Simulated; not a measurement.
# YTaBa2O6, r2SCAN: a self-consistent calculation at fixed positions

Program: an electronic-structure code (development build), plane waves with its own PAW datasets. The cell matches entry 7117503 of the Crystallography Open Database, at 1.031 times its volume per atom.

## Input

Lengths are in Å, energies in eV and positions fractional. Keys for the starting density, mixing and convergence are left out.

```yaml
crystal:
  lattice:
    - [0.0, 4.25738266, 4.25738266]
    - [4.25738266, 0.0, 4.25738266]
    - [4.25738266, 4.25738266, 0.0]
  atoms:
    - { symbol: "Y", position: [0.0, 0.0, 0.0] }
    - { symbol: Ta, position: [0.5, 0.5, 0.5] }
    - { symbol: Ba, position: [0.25, 0.25, 0.25] }
    - { symbol: Ba, position: [0.75, 0.75, 0.75] }
    - { symbol: O, position: [0.74, 0.26, 0.26] }
    - { symbol: O, position: [0.26, 0.74, 0.26] }
    - { symbol: O, position: [0.26, 0.74, 0.74] }
    - { symbol: O, position: [0.74, 0.26, 0.74] }
    - { symbol: O, position: [0.26, 0.26, 0.74] }
    - { symbol: O, position: [0.74, 0.74, 0.26] }
kpoints:
  mp_grid: { grid: [4, 4, 4], shift: [0.0, 0.0, 0.0] }
magnetization:
  spin_polarized: false
scf:
  occupations: { method: fermi_dirac, width: 0.0407 }
  lower_state_search: "off"
hamiltonian:
  pseudopotentials: { kind: paw }
  xc: r2scan
basis:
  ecutwfc: 500
```

## Result

- Free energy: -29163.4324 eV per cell, -2916.3432 eV per atom (its zero depends on the PAW datasets)
- Energy extrapolated to zero smearing: -29163.4324 eV per cell
- Valence electrons: 80
- k-points at the start of the run: 8
- Spin: not polarised

Electrons near each atom are the smooth valence density's integral over a sphere (radii in Å: Y 1.40, Ta 1.40, Ba 1.40, O 0.95). The spheres may overlap, only waves up to 11 Å⁻¹ are summed, and the values aren't ionic charges.

| Atom | Electrons |
|---|---|
| Y 1 | 9.19 |
| Ta 2 | 11.50 |
| Ba 3 | 7.33 |
| Ba 4 | 7.33 |
| O 5 | 5.74 |
| O 6 | 5.74 |
| O 7 | 5.74 |
| O 8 | 5.74 |
| O 9 | 5.74 |
| O 10 | 5.74 |

Long-wave Fourier components of the smooth valence density, as its integral over the cell times exp(-iG·r), in electrons:

| h k l | d, Å | Re | Im |
|---|---|---|---|
| 0 0 1 | 4.916 | -3.67 | 0.00 |
| 0 1 0 | 4.916 | -3.67 | 0.00 |
| 1 0 0 | 4.916 | -3.67 | 0.00 |
| 1 1 1 | 4.916 | -3.67 | 0.00 |
| 0 1 1 | 4.257 | 15.6 | 0.00 |
| 1 0 1 | 4.257 | 15.6 | 0.00 |
| 1 1 0 | 4.257 | 15.6 | 0.00 |
| 0 1 -1 | 3.010 | 9.53 | 0.00 |
| 1 0 -1 | 3.010 | 9.53 | 0.00 |
| 1 1 2 | 3.010 | 9.53 | 0.00 |
| 1 2 1 | 3.010 | 9.53 | 0.00 |
| 1 -1 0 | 3.010 | 9.53 | 0.00 |
| 2 1 1 | 3.010 | 9.53 | 0.00 |
| 0 1 2 | 2.567 | -0.38 | 0.00 |

This state isn't known to be the ground state.
